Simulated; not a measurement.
# PtCs2F6Co, a composed functional: a self-consistent calculation at fixed positions

Program: an electronic-structure code (development build), plane waves with its own PAW datasets. The cell is a known structure type with other elements put in, at an estimated volume. It was generated, and needn't be a real material.

## Input

Lengths are in Å, energies in eV and positions fractional. Keys for the starting density, mixing and convergence are left out.

```yaml
crystal:
  lattice:
    - [0.0, 4.50374247, 4.50374247]
    - [4.50374247, 0.0, 4.50374247]
    - [4.50374247, 4.50374247, 0.0]
  atoms:
    - { symbol: Pt, position: [0.5, 0.5, 0.5] }
    - { symbol: Cs, position: [0.25, 0.25, 0.25] }
    - { symbol: Cs, position: [0.75, 0.75, 0.75] }
    - { symbol: F, position: [0.782, 0.218, 0.218] }
    - { symbol: F, position: [0.218, 0.782, 0.218] }
    - { symbol: F, position: [0.218, 0.782, 0.782] }
    - { symbol: F, position: [0.782, 0.218, 0.782] }
    - { symbol: F, position: [0.218, 0.218, 0.782] }
    - { symbol: F, position: [0.782, 0.782, 0.218] }
    - { symbol: Co, position: [0.0, 0.0, 0.0] }
kpoints:
  mp_grid: { grid: [4, 4, 4], shift: [0.0, 0.0, 0.0] }
magnetization:
  spin_polarized: false
scf:
  occupations: { method: fermi_dirac, width: 0.0247 }
  lower_state_search: "off"
hamiltonian:
  pseudopotentials: { kind: paw }
  xc: { exchange: r2scan, correlation: pbe }
basis:
  ecutwfc: 500
```

## Result

- Free energy: -33897.5087 eV per cell, -3389.7509 eV per atom (its zero depends on the PAW datasets)
- Energy extrapolated to zero smearing: -33897.4998 eV per cell
- Valence electrons: 95
- k-points at the start of the run: 8
- Spin: not polarised

Electrons near each atom are the smooth valence density's integral over a sphere (radii in Å: Pt 1.40, Cs 1.40, F 0.96, Co 1.39). The spheres may overlap, only waves up to 11 Å⁻¹ are summed, and the values aren't ionic charges.

| Atom | Electrons |
|---|---|
| Pt 1 | 16.40 |
| Cs 2 | 6.70 |
| Cs 3 | 6.70 |
| F 4 | 6.70 |
| F 5 | 6.70 |
| F 6 | 6.70 |
| F 7 | 6.70 |
| F 8 | 6.70 |
| F 9 | 6.70 |
| Co 10 | 16.87 |

Long-wave Fourier components of the smooth valence density, as its integral over the cell times exp(-iG·r), in electrons:

| h k l | d, Å | Re | Im |
|---|---|---|---|
| 0 1 0 | 5.200 | 7.87 | 0.00 |
| 1 0 0 | 5.200 | 7.87 | 0.00 |
| 1 1 1 | 5.200 | 7.87 | 0.00 |
| 0 0 1 | 5.200 | 7.87 | 0.00 |
| 0 1 1 | 4.504 | 31.5 | 0.00 |
| 1 0 1 | 4.504 | 31.5 | 0.00 |
| 1 1 0 | 4.504 | 31.5 | 0.00 |
| 1 -1 0 | 3.185 | 21.2 | 0.00 |
| 1 2 1 | 3.185 | 21.2 | 0.00 |
| 2 1 1 | 3.185 | 21.2 | 0.00 |
| 0 1 -1 | 3.185 | 21.2 | 0.00 |
| 1 0 -1 | 3.185 | 21.2 | 0.00 |
| 1 1 2 | 3.185 | 21.2 | 0.00 |
| 0 2 1 | 2.716 | 0.05 | 0.00 |

This state isn't known to be the ground state.
